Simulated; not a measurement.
# W2Co2O8, r2SCAN: a self-consistent calculation at fixed positions

Program: an electronic-structure code (development build), plane waves with its own PAW datasets. The cell is a known structure type with other elements put in, at an estimated volume. It was generated, and needn't be a real material.

## Input

Lengths are in Å, energies in eV and positions fractional. Keys for the starting density, mixing and convergence are left out.

```yaml
crystal:
  lattice:
    - [4.71401864, 0.0, 0.0]
    - [0.0, 5.75236114, 0.0]
    - [-0.0452196, 0.0, 4.97289613]
  atoms:
    - { symbol: W, position: [0.0, 0.185, 0.25] }
    - { symbol: W, position: [0.0, 0.815, 0.75] }
    - { symbol: Co, position: [0.5, 0.67338, 0.25] }
    - { symbol: Co, position: [0.5, 0.32662, 0.75] }
    - { symbol: O, position: [0.2179, 0.8928, 0.0646] }
    - { symbol: O, position: [0.7821, 0.8928, 0.4354] }
    - { symbol: O, position: [0.7821, 0.1072, 0.9354] }
    - { symbol: O, position: [0.2179, 0.1072, 0.5646] }
    - { symbol: O, position: [0.2551, 0.3772, 0.1021] }
    - { symbol: O, position: [0.7449, 0.3772, 0.3979] }
    - { symbol: O, position: [0.7449, 0.6228, 0.8979] }
    - { symbol: O, position: [0.2551, 0.6228, 0.6021] }
kpoints:
  mp_grid: { grid: [4, 3, 4], shift: [0.0, 0.5, 0.5] }
magnetization:
  spin_polarized: false
scf:
  occupations: { method: fermi_dirac }
  lower_state_search: "off"
hamiltonian:
  pseudopotentials: { kind: paw }
  xc: r2scan
basis:
  ecutwfc: 500
```

## Result

- Free energy: -35606.0921 eV per cell, -2967.1743 eV per atom (its zero depends on the PAW datasets)
- Energy extrapolated to zero smearing: -35605.9632 eV per cell
- Valence electrons: 110
- k-points at the start of the run: 16
- Spin: not polarised

Electrons near each atom are the smooth valence density's integral over a sphere (radii in Å: W 1.40, Co 1.39, O 0.95). The spheres may overlap, only waves up to 11 Å⁻¹ are summed, and the values aren't ionic charges.

| Atom | Electrons |
|---|---|
| W 1 | 13.49 |
| W 2 | 13.49 |
| Co 3 | 16.38 |
| Co 4 | 16.38 |
| O 5 | 5.78 |
| O 6 | 5.78 |
| O 7 | 5.78 |
| O 8 | 5.78 |
| O 9 | 5.78 |
| O 10 | 5.78 |
| O 11 | 5.78 |
| O 12 | 5.78 |

Long-wave Fourier components of the smooth valence density, as its integral over the cell times exp(-iG·r), in electrons:

| h k l | d, Å | Re | Im |
|---|---|---|---|
| 0 1 0 | 5.752 | -3.77 | 0.00 |
| 1 0 0 | 4.714 | -5.38 | 0.00 |
| 0 1 1 | 3.762 | 4.80 | 0.00 |
| 0 1 -1 | 3.762 | -4.80 | 0.00 |
| 1 1 0 | 3.646 | 22.7 | 0.00 |
| 1 -1 0 | 3.646 | 22.7 | 0.00 |
| 1 1 -1 | 2.950 | 33.6 | 0.00 |
| 1 -1 -1 | 2.950 | -33.6 | 0.00 |
| 1 1 1 | 2.931 | -33.3 | 0.00 |
| 1 -1 1 | 2.931 | 33.3 | 0.00 |
| 0 2 0 | 2.876 | -19.0 | 0.00 |
| 0 2 1 | 2.490 | -11.5 | 0.00 |
| 0 2 -1 | 2.490 | 11.5 | 0.00 |
| 0 0 2 | 2.486 | -18.7 | 0.00 |

This state isn't known to be the ground state.
